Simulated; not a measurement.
# Y2Sr6, r2SCAN: a self-consistent calculation at fixed positions

Program: an electronic-structure code (development build), plane waves with its own PAW datasets. The cell is a known structure type with other elements put in, at an estimated volume. It was generated, and needn't be a real material.

## Input

Lengths are in Å, energies in eV and positions fractional. Keys for the starting density, mixing and convergence are left out.

```yaml
crystal:
  lattice:
    - [2.812584, 4.871536, 0.0]
    - [-2.812584, 4.871536, 0.0]
    - [0.0, 0.0, 9.998394]
  atoms:
    - { symbol: "Y", position: [0.3333, 0.3334, 0.25] }
    - { symbol: "Y", position: [0.6666, 0.6667, 0.75] }
    - { symbol: Sr, position: [0.0, 0.0, 0.25] }
    - { symbol: Sr, position: [0.0, 0.0, 0.75] }
    - { symbol: Sr, position: [0.3333, 0.3334, 0.583] }
    - { symbol: Sr, position: [0.6666, 0.6667, 0.083] }
    - { symbol: Sr, position: [0.3333, 0.3334, 0.917] }
    - { symbol: Sr, position: [0.6667, 0.6667, 0.417] }
kpoints:
  mp_grid: { grid: [4, 4, 2], shift: [0.0, 0.0, 0.0] }
magnetization:
  spin_polarized: false
scf:
  occupations: { method: fermi_dirac }
  lower_state_search: "off"
hamiltonian:
  pseudopotentials: { kind: paw }
  xc: r2scan
basis:
  ecutwfc: 500
```

## Result

- Free energy: -29043.9843 eV per cell, -3630.4980 eV per atom (its zero depends on the PAW datasets)
- Energy extrapolated to zero smearing: -29043.8030 eV per cell
- Valence electrons: 82
- k-points at the start of the run: 20
- Spin: not polarised

Electrons near each atom are the smooth valence density's integral over a sphere (radii in Å: Y 1.40, Sr 1.40). The spheres may overlap, only waves up to 11 Å⁻¹ are summed, and the values aren't ionic charges.

| Atom | Electrons |
|---|---|
| Y 1 | 9.02 |
| Y 2 | 9.02 |
| Sr 3 | 8.16 |
| Sr 4 | 8.16 |
| Sr 5 | 8.15 |
| Sr 6 | 8.15 |
| Sr 7 | 8.15 |
| Sr 8 | 8.15 |

Long-wave Fourier components of the smooth valence density, as its integral over the cell times exp(-iG·r), in electrons:

| h k l | d, Å | Re | Im |
|---|---|---|---|
| 0 0 2 | 4.999 | -16.0 | 0.00 |
| 0 1 0 | 4.872 | -7.87 | 0.01 |
| 1 0 0 | 4.872 | -7.86 | 0.00 |
| 1 1 0 | 4.872 | -7.86 | 0.00 |
| 0 1 1 | 4.379 | -1.45 | 0.00 |
| 0 1 -1 | 4.379 | 1.45 | 0.00 |
| 1 0 1 | 4.379 | -1.45 | 0.00 |
| 1 0 -1 | 4.379 | 1.44 | 0.00 |
| 1 1 1 | 4.379 | 1.45 | 0.00 |
| 1 1 -1 | 4.379 | -1.44 | 0.00 |
| 0 1 2 | 3.489 | -9.95 | 0.00 |
| 0 1 -2 | 3.489 | -9.95 | 0.00 |
| 1 0 2 | 3.489 | -9.95 | 0.00 |
| 1 0 -2 | 3.489 | -9.95 | 0.00 |

This state isn't known to be the ground state.
